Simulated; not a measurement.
# La4Pd4Sn4, a composed functional: a self-consistent calculation at fixed positions

Program: an electronic-structure code (development build), plane waves with its own PAW datasets. The cell is a known structure type with other elements put in, then strained and with its atoms displaced. It was generated, and needn't be a real material.

## Input

Lengths are in Å, energies in eV and positions fractional. Keys for the starting density, mixing and convergence are left out.

```yaml
crystal:
  lattice:
    - [7.979343, 0.084369, 0.159323]
    - [0.089174, 8.068142, 0.010773]
    - [0.099466, 0.006363, 4.619793]
  atoms:
    - { symbol: La, position: [0.467759, 0.235011, 0.728457] }
    - { symbol: La, position: [0.516538, 0.82413, 0.348902] }
    - { symbol: La, position: [0.028042, 0.642907, 0.188876] }
    - { symbol: La, position: [0.977054, 0.304679, 0.764081] }
    - { symbol: Pd, position: [0.715245, 0.63233, 0.723058] }
    - { symbol: Pd, position: [0.297798, 0.428906, 0.211199] }
    - { symbol: Pd, position: [0.804334, 0.118705, 0.202861] }
    - { symbol: Pd, position: [0.208619, 0.909565, 0.791678] }
    - { symbol: Sn, position: [0.816009, 0.905217, 0.751007] }
    - { symbol: Sn, position: [0.203803, 0.112812, 0.195521] }
    - { symbol: Sn, position: [0.710517, 0.394582, 0.268721] }
    - { symbol: Sn, position: [0.31737, 0.58293, 0.739358] }
kpoints:
  mp_grid: { grid: [3, 3, 4], shift: [0.0, 0.5, 0.5] }
magnetization:
  spin_polarized: false
scf:
  occupations: { method: gaussian, width: 0.0751 }
  lower_state_search: "off"
hamiltonian:
  pseudopotentials: { kind: paw }
  xc: { exchange: { rpbe: 0.8, pbe: 0.2 }, correlation: pbe }
basis:
  ecutwfc: 420
```

## Result

- Free energy: -77078.3772 eV per cell, -6423.1981 eV per atom (its zero depends on the PAW datasets)
- Energy extrapolated to zero smearing: -77078.3608 eV per cell
- Valence electrons: 172
- k-points at the start of the run: 18
- Spin: not polarised

Electrons near each atom are the smooth valence density's integral over a sphere (radii in Å: La 1.40, Pd 1.40, Sn 1.40). The spheres may overlap, only waves up to 11 Å⁻¹ are summed, and the values aren't ionic charges.

| Atom | Electrons |
|---|---|
| La 1 | 8.28 |
| La 2 | 8.23 |
| La 3 | 8.29 |
| La 4 | 8.30 |
| Pd 5 | 17.43 |
| Pd 6 | 17.52 |
| Pd 7 | 17.45 |
| Pd 8 | 17.31 |
| Sn 9 | 12.44 |
| Sn 10 | 12.42 |
| Sn 11 | 12.54 |
| Sn 12 | 12.53 |

Long-wave Fourier components of the smooth valence density, as its integral over the cell times exp(-iG·r), in electrons:

| h k l | d, Å | Re | Im |
|---|---|---|---|
| 0 1 0 | 8.067 | -4.78 | -2.31 |
| 1 0 0 | 7.973 | 1.77 | -1.06 |
| 1 1 0 | 5.733 | 14.3 | -0.07 |
| 1 -1 0 | 5.610 | 15.8 | 5.31 |
| 0 0 1 | 4.617 | 9.29 | 2.78 |
| 1 0 1 | 4.069 | 10.2 | -10.4 |
| 0 2 0 | 4.033 | 11.9 | -2.20 |
| 0 1 1 | 4.011 | -29.9 | -2.22 |
| 0 1 -1 | 4.003 | 41.0 | -11.6 |
| 2 0 0 | 3.986 | -55.5 | 9.31 |
| 1 0 -1 | 3.925 | 10.4 | -8.49 |
| 1 1 1 | 3.652 | 15.1 | 1.99 |
| 1 2 0 | 3.631 | 13.5 | -18.2 |
| 1 -1 1 | 3.615 | 13.4 | 9.84 |

This state isn't known to be the ground state.
